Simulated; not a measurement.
# Ga4Mn2Co2, PBE: a self-consistent calculation at fixed positions

Program: an electronic-structure code (development build), plane waves with its own PAW datasets. The cell is strained, with displaced atoms. It was generated, and needn't be a real material.

## Input

Lengths are in Å, energies in eV and positions fractional. Keys for the starting density, mixing and convergence are left out.

```yaml
crystal:
  lattice:
    - [-2.979715, -0.048958, 2.884236]
    - [3.023736, -0.051746, 2.928256]
    - [-0.002788, 6.073606, -0.100705]
  atoms:
    - { symbol: Ga, position: [0.07962, 0.508181, 0.251473] }
    - { symbol: Ga, position: [0.543273, 0.078474, 0.78776] }
    - { symbol: Ga, position: [0.013657, 0.507754, 0.721091] }
    - { symbol: Ga, position: [0.473692, 0.052865, 0.276432] }
    - { symbol: Mn, position: [0.939697, 0.978924, 0.460803] }
    - { symbol: Mn, position: [0.464054, 0.519247, 0.024019] }
    - { symbol: Co, position: [0.064996, 0.107814, 0.020484] }
    - { symbol: Co, position: [0.475731, 0.432324, 0.515493] }
kpoints:
  mp_grid: { grid: [4, 4, 3], shift: [0.0, 0.5, 0.5] }
magnetization:
  spin_polarized: false
scf:
  occupations: { method: fermi_dirac }
  lower_state_search: "off"
hamiltonian:
  pseudopotentials: { kind: paw }
  xc: pbe
basis:
  ecutwfc: 420
```

## Result

- Free energy: -33179.0313 eV per cell, -4147.3789 eV per atom (its zero depends on the PAW datasets)
- Energy extrapolated to zero smearing: -33178.8413 eV per cell
- Valence electrons: 116
- k-points at the start of the run: 24
- Spin: not polarised

Electrons near each atom are the smooth valence density's integral over a sphere (radii in Å: Ga 1.40, Mn 1.40, Co 1.39). The spheres may overlap, only waves up to 11 Å⁻¹ are summed, and the values aren't ionic charges.

| Atom | Electrons |
|---|---|
| Ga 1 | 12.87 |
| Ga 2 | 12.42 |
| Ga 3 | 12.28 |
| Ga 4 | 12.82 |
| Mn 5 | 14.74 |
| Mn 6 | 14.88 |
| Co 7 | 17.05 |
| Co 8 | 17.12 |

Long-wave Fourier components of the smooth valence density, as its integral over the cell times exp(-iG·r), in electrons:

| h k l | d, Å | Re | Im |
|---|---|---|---|
| 0 0 1 | 6.071 | -1.24 | -6.24 |
| 0 1 0 | 4.206 | -3.76 | -19.4 |
| 1 0 0 | 4.144 | -2.40 | -11.0 |
| 0 1 -1 | 3.498 | 1.58 | 0.58 |
| 1 0 -1 | 3.461 | 9.91 | -6.40 |
| 0 1 1 | 3.418 | 4.41 | -7.80 |
| 1 0 1 | 3.385 | -5.69 | -11.2 |
| 0 0 2 | 3.035 | 9.62 | 0.23 |
| 1 -1 0 | 3.002 | 10.2 | 4.02 |
| 1 1 0 | 2.905 | 3.53 | 15.6 |
| 1 -1 1 | 2.691 | 3.81 | 2.05 |
| 1 -1 -1 | 2.690 | -2.26 | 12.9 |
| 1 1 -1 | 2.656 | 0.09 | -17.5 |
| 1 1 1 | 2.586 | -3.14 | -21.1 |

This state isn't known to be the ground state.
